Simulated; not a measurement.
# Cs2Fe4Sb4, a composed functional: a self-consistent calculation at fixed positions

Program: an electronic-structure code (development build), plane waves with its own PAW datasets. The cell is disordered. It was generated, and needn't be a real material.

## Input

Lengths are in Å, energies in eV and positions fractional. Keys for the starting density, mixing and convergence are left out.

```yaml
crystal:
  lattice:
    - [6.271166, 0.133871, 0.744087]
    - [0.948087, 7.271238, 0.607588]
    - [0.1798, 0.408721, 5.658251]
  atoms:
    - { symbol: Cs, position: [0.990211, 0.67596, 0.667284] }
    - { symbol: Cs, position: [0.586431, 0.143853, 0.254032] }
    - { symbol: Fe, position: [0.471663, 0.794491, 0.715325] }
    - { symbol: Fe, position: [0.254964, 0.672095, 0.11877] }
    - { symbol: Fe, position: [0.103233, 0.289677, 0.473449] }
    - { symbol: Fe, position: [0.135635, 0.320388, 0.019477] }
    - { symbol: Sb, position: [0.123168, 0.997841, 0.260468] }
    - { symbol: Sb, position: [0.597639, 0.457265, 0.599229] }
    - { symbol: Sb, position: [0.983459, 0.068671, 0.839895] }
    - { symbol: Sb, position: [0.661718, 0.670811, 0.172686] }
kpoints:
  mp_grid: { grid: [3, 3, 3], shift: [0.5, 0.5, 0.5] }
magnetization:
  spin_polarized: false
scf:
  occupations: { method: methfessel_paxton, width: 0.2285 }
  lower_state_search: "off"
hamiltonian:
  pseudopotentials: { kind: paw }
  xc: { exchange: r2scan, correlation: pbe }
basis:
  ecutwfc: 500
```

## Result

- Free energy: -55290.8608 eV per cell, -5529.0861 eV per atom (its zero depends on the PAW datasets)
- Energy extrapolated to zero smearing: -55290.8627 eV per cell
- Valence electrons: 142
- k-points at the start of the run: 14
- Spin: not polarised

Electrons near each atom are the smooth valence density's integral over a sphere (radii in Å: Cs 1.40, Fe 1.40, Sb 1.40). The spheres may overlap, only waves up to 11 Å⁻¹ are summed, and the values aren't ionic charges.

| Atom | Electrons |
|---|---|
| Cs 1 | 6.83 |
| Cs 2 | 6.79 |
| Fe 3 | 15.21 |
| Fe 4 | 15.32 |
| Fe 5 | 15.40 |
| Fe 6 | 15.39 |
| Sb 7 | 13.33 |
| Sb 8 | 13.12 |
| Sb 9 | 13.26 |
| Sb 10 | 13.13 |

Long-wave Fourier components of the smooth valence density, as its integral over the cell times exp(-iG·r), in electrons:

| h k l | d, Å | Re | Im |
|---|---|---|---|
| 0 1 0 | 7.196 | -5.56 | 3.11 |
| 1 0 0 | 6.185 | 12.1 | -22.5 |
| 0 0 1 | 5.558 | 5.87 | -6.47 |
| 1 1 0 | 5.048 | 8.73 | -36.4 |
| 0 1 1 | 4.723 | 2.83 | 8.75 |
| 1 0 1 | 4.427 | -2.64 | -16.6 |
| 1 -1 0 | 4.400 | 22.7 | 26.7 |
| 1 1 1 | 4.178 | 7.12 | 10.9 |
| 0 1 -1 | 4.134 | 5.48 | 9.09 |
| 1 0 -1 | 3.893 | 19.1 | -4.87 |
| 0 2 0 | 3.598 | -20.2 | -6.15 |
| 1 -1 1 | 3.463 | -10.1 | 11.7 |
| 1 -1 -1 | 3.437 | 5.77 | 15.5 |
| 1 1 -1 | 3.411 | -3.41 | 2.75 |

This state isn't known to be the ground state.
